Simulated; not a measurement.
# B2Au, PBE: a self-consistent calculation at fixed positions

Program: an electronic-structure code (development build), plane waves with its own PAW datasets. The cell is strained, with displaced atoms. It was generated, and needn't be a real material.

## Input

Lengths are in Å, energies in eV and positions fractional. Keys for the starting density, mixing and convergence are left out.

```yaml
crystal:
  lattice:
    - [3.145969, 0.007444, -0.030601]
    - [-1.566537, 2.839593, -0.04106]
    - [-0.034304, -0.072956, 3.596756]
  atoms:
    - { symbol: B, position: [0.31373, 0.65452, 0.5111] }
    - { symbol: B, position: [0.636452, 0.331862, 0.505978] }
    - { symbol: Au, position: [0.010321, 0.002197, 0.013906] }
kpoints:
  mp_grid: { grid: [6, 6, 5], shift: [0.0, 0.0, 0.5] }
magnetization:
  spin_polarized: false
scf:
  occupations: { method: fermi_dirac }
  lower_state_search: "off"
hamiltonian:
  pseudopotentials: { kind: paw }
  xc: pbe
basis:
  ecutwfc: 420
```

## Result

- Free energy: -13458.7097 eV per cell, -4486.2366 eV per atom (its zero depends on the PAW datasets)
- Energy extrapolated to zero smearing: -13458.6844 eV per cell
- Valence electrons: 25
- k-points at the start of the run: 92
- Spin: not polarised

Electrons near each atom are the smooth valence density's integral over a sphere (radii in Å: B 1.15, Au 1.40). The spheres may overlap, only waves up to 11 Å⁻¹ are summed, and the values aren't ionic charges.

| Atom | Electrons |
|---|---|
| B 1 | 2.94 |
| B 2 | 2.95 |
| Au 3 | 17.89 |

Long-wave Fourier components of the smooth valence density, as its integral over the cell times exp(-iG·r), in electrons:

| h k l | d, Å | Re | Im |
|---|---|---|---|
| 0 0 1 | 3.594 | 9.83 | -0.98 |
| 0 1 0 | 2.842 | 9.80 | -0.22 |
| 1 0 0 | 2.757 | 9.57 | -0.90 |
| 1 -1 0 | 2.747 | 9.78 | -0.67 |
| 0 1 -1 | 2.274 | 9.42 | 0.71 |
| 1 0 -1 | 2.227 | 9.07 | 0.32 |
| 0 1 1 | 2.187 | 8.83 | -0.84 |
| 1 -1 1 | 2.186 | 8.59 | -1.10 |
| 1 -1 -1 | 2.180 | 8.65 | 0.38 |
| 1 0 1 | 2.150 | 8.54 | -1.16 |
| 0 0 2 | 1.797 | 6.51 | -1.10 |
| 1 1 0 | 1.626 | 4.79 | -0.34 |
| 1 -2 0 | 1.620 | 4.67 | -0.17 |
| 2 -1 0 | 1.573 | 4.26 | -0.50 |

This state isn't known to be the ground state.
